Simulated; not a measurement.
# Ca4Ti4O12, r2SCAN: a self-consistent calculation at fixed positions

Program: an electronic-structure code (development build), plane waves with its own PAW datasets. The cell is a crystal's, with a point defect. It was generated, and needn't be a real material. It carries a charge of -1 e.

## Input

Lengths are in Å, energies in eV and positions fractional. Keys for the starting density, mixing and convergence are left out.

```yaml
crystal:
  lattice:
    - [-2.719401, 2.768192, 3.851452]
    - [5.509571, -0.036793, 0.07599]
    - [2.645815, 8.270193, -3.879149]
  atoms:
    - { symbol: Ca, position: [0.128458, 0.26869, 0.636796] }
    - { symbol: Ca, position: [0.616019, 0.252257, 0.133431] }
    - { symbol: Ti, position: [0.37156, 0.757712, 0.855951] }
    - { symbol: Ca, position: [0.872232, 0.744562, 0.376969] }
    - { symbol: Ti, position: [0.999159, 0.003608, 0.995844] }
    - { symbol: Ti, position: [0.501385, 0.005537, 0.497795] }
    - { symbol: Ti, position: [0.243296, 0.498336, 0.252348] }
    - { symbol: Ca, position: [0.758546, 0.510618, 0.749822] }
    - { symbol: O, position: [0.375813, 0.240774, 0.883496] }
    - { symbol: O, position: [0.889762, 0.248773, 0.373489] }
    - { symbol: O, position: [0.126321, 0.748858, 0.627074] }
    - { symbol: O, position: [0.61519, 0.727871, 0.12636] }
    - { symbol: O, position: [0.373449, 0.235738, 0.358459] }
    - { symbol: O, position: [0.873087, 0.235155, 0.864779] }
    - { symbol: O, position: [0.09946, 0.239856, 0.120622] }
    - { symbol: O, position: [0.632818, 0.26935, 0.619616] }
    - { symbol: O, position: [0.140154, 0.77377, 0.134148] }
    - { symbol: O, position: [0.630125, 0.771068, 0.629047] }
    - { symbol: O, position: [0.397367, 0.739264, 0.383595] }
    - { symbol: O, position: [0.891641, 0.731726, 0.88027] }
kpoints:
  mp_grid: { grid: [4, 4, 2], shift: [0.0, 0.5, 0.5] }
magnetization:
  spin_polarized: false
scf:
  occupations: { method: cold, width: 0.045 }
  lower_state_search: "off"
hamiltonian:
  pseudopotentials: { kind: paw }
  xc: r2scan
total_charge: -1
basis:
  ecutwfc: 500
```

## Result

- Free energy: -24141.2286 eV per cell, -1207.0614 eV per atom (its zero depends on the PAW datasets)
- Energy extrapolated to zero smearing: -24141.2264 eV per cell
- Valence electrons: 161
- k-points at the start of the run: 16
- Spin: not polarised

Electrons near each atom are the smooth valence density's integral over a sphere (radii in Å: Ca 1.40, Ti 1.40, O 0.95). The spheres may overlap, only waves up to 11 Å⁻¹ are summed, and the values aren't ionic charges.

| Atom | Electrons |
|---|---|
| Ca 1 | 8.35 |
| Ca 2 | 8.36 |
| Ti 3 | 10.14 |
| Ca 4 | 8.33 |
| Ti 5 | 12.18 |
| Ti 6 | 12.04 |
| Ti 7 | 12.12 |
| Ca 8 | 10.46 |
| O 9 | 5.74 |
| O 10 | 5.80 |
| O 11 | 5.77 |
| O 12 | 5.75 |
| O 13 | 5.78 |
| O 14 | 5.75 |
| O 15 | 5.77 |
| O 16 | 5.76 |
| O 17 | 5.75 |
| O 18 | 5.75 |
| O 19 | 5.79 |
| O 20 | 5.77 |

Long-wave Fourier components of the smooth valence density, as the integral over the cell of the density times exp(-iG·r), in electrons:

| h k l | d, Å | Re | Im |
|---|---|---|---|
| 0 0 1 | 9.027 | 0.49 | 0.35 |
| 0 1 1 | 4.707 | -1.59 | 1.07 |
| 1 0 0 | 4.691 | -0.40 | -3.01 |
| 1 -1 0 | 4.685 | -2.08 | 2.45 |
| 0 1 0 | 4.557 | 1.62 | 1.53 |
| 0 0 2 | 4.513 | -3.16 | 2.33 |
| 1 0 1 | 4.493 | 3.23 | -1.19 |
| 1 -1 -1 | 4.440 | 4.59 | 1.59 |
| 1 -1 1 | 3.925 | 24.4 | -4.21 |
| 1 0 -1 | 3.895 | 24.7 | -2.39 |
| 0 1 2 | 3.873 | 24.4 | 0.88 |
| 0 1 -1 | 3.634 | 4.03 | -1.56 |
| 1 0 2 | 3.577 | 1.41 | 3.14 |
| 1 -1 -2 | 3.526 | 2.61 | -1.81 |

This state isn't known to be the ground state.
